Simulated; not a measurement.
# Cu10Sr2, PBE: a self-consistent calculation at fixed positions

Program: an electronic-structure code (development build), plane waves with its own PAW datasets. The cell is strained, with displaced atoms. It was generated, and needn't be a real material.

## Input

Lengths are in Å, energies in eV and positions fractional. Keys for the starting density, mixing and convergence are left out.

```yaml
crystal:
  lattice:
    - [5.162093, 0.037938, -0.032644]
    - [-2.573371, 4.358764, 4.101799]
    - [2.523012, -4.413658, 4.130788]
  atoms:
    - { symbol: Cu, position: [0.338929, 0.828132, 0.193363] }
    - { symbol: Cu, position: [0.345455, 0.376023, 0.697321] }
    - { symbol: Cu, position: [0.646237, 0.648246, 0.376233] }
    - { symbol: Cu, position: [0.687639, 0.174517, 0.789849] }
    - { symbol: Sr, position: [0.041252, 0.960052, 0.976728] }
    - { symbol: Sr, position: [0.941584, 0.472747, 0.517298] }
    - { symbol: Cu, position: [0.496048, 0.315849, 0.271933] }
    - { symbol: Cu, position: [0.57897, 0.724726, 0.731418] }
    - { symbol: Cu, position: [0.492293, 0.438054, 0.986669] }
    - { symbol: Cu, position: [0.548362, 0.975081, 0.502918] }
    - { symbol: Cu, position: [0.987278, 0.516697, 0.999765] }
    - { symbol: Cu, position: [0.01136, 0.010696, 0.480779] }
kpoints:
  mp_grid: { grid: [4, 3, 3], shift: [0.0, 0.5, 0.0] }
magnetization:
  spin_polarized: false
scf:
  occupations: { method: fermi_dirac }
  lower_state_search: "off"
hamiltonian:
  pseudopotentials: { kind: paw }
  xc: pbe
basis:
  ecutwfc: 420
```

## Result

- Free energy: -73336.8586 eV per cell, -6111.4049 eV per atom (its zero depends on the PAW datasets)
- Energy extrapolated to zero smearing: -73336.7709 eV per cell
- Valence electrons: 210
- k-points at the start of the run: 19
- Spin: not polarised

Electrons near each atom are the smooth valence density's integral over a sphere (radii in Å: Cu 1.40, Sr 1.40). The spheres may overlap, only waves up to 11 Å⁻¹ are summed, and the values aren't ionic charges.

| Atom | Electrons |
|---|---|
| Cu 1 | 18.45 |
| Cu 2 | 18.99 |
| Cu 3 | 19.18 |
| Cu 4 | 18.83 |
| Sr 5 | 8.12 |
| Sr 6 | 8.33 |
| Cu 7 | 18.99 |
| Cu 8 | 18.97 |
| Cu 9 | 18.98 |
| Cu 10 | 18.83 |
| Cu 11 | 18.63 |
| Cu 12 | 18.70 |

Long-wave Fourier components of the smooth valence density, as the integral over the cell of the density times exp(-iG·r), in electrons:

| h k l | d, Å | Re | Im |
|---|---|---|---|
| 0 0 1 | 6.055 | -12.3 | 6.63 |
| 0 1 0 | 5.974 | -15.6 | 0.20 |
| 1 0 0 | 4.482 | -52.8 | 13.4 |
| 1 -1 1 | 4.425 | -49.6 | -12.3 |
| 0 1 -1 | 4.404 | -52.6 | -4.34 |
| 1 -1 0 | 4.397 | 17.3 | -1.86 |
| 1 0 1 | 4.349 | -5.15 | -14.0 |
| 0 1 1 | 4.116 | -17.8 | -10.3 |
| 1 0 -1 | 3.143 | 21.0 | -12.0 |
| 1 1 0 | 3.103 | 10.3 | 2.78 |
| 1 -1 2 | 3.087 | 7.33 | 9.80 |
| 1 -2 1 | 3.082 | 32.8 | -0.42 |
| 1 -1 -1 | 3.058 | 7.67 | -20.3 |
| 0 0 2 | 3.028 | 3.43 | 9.48 |

This state isn't known to be the ground state.
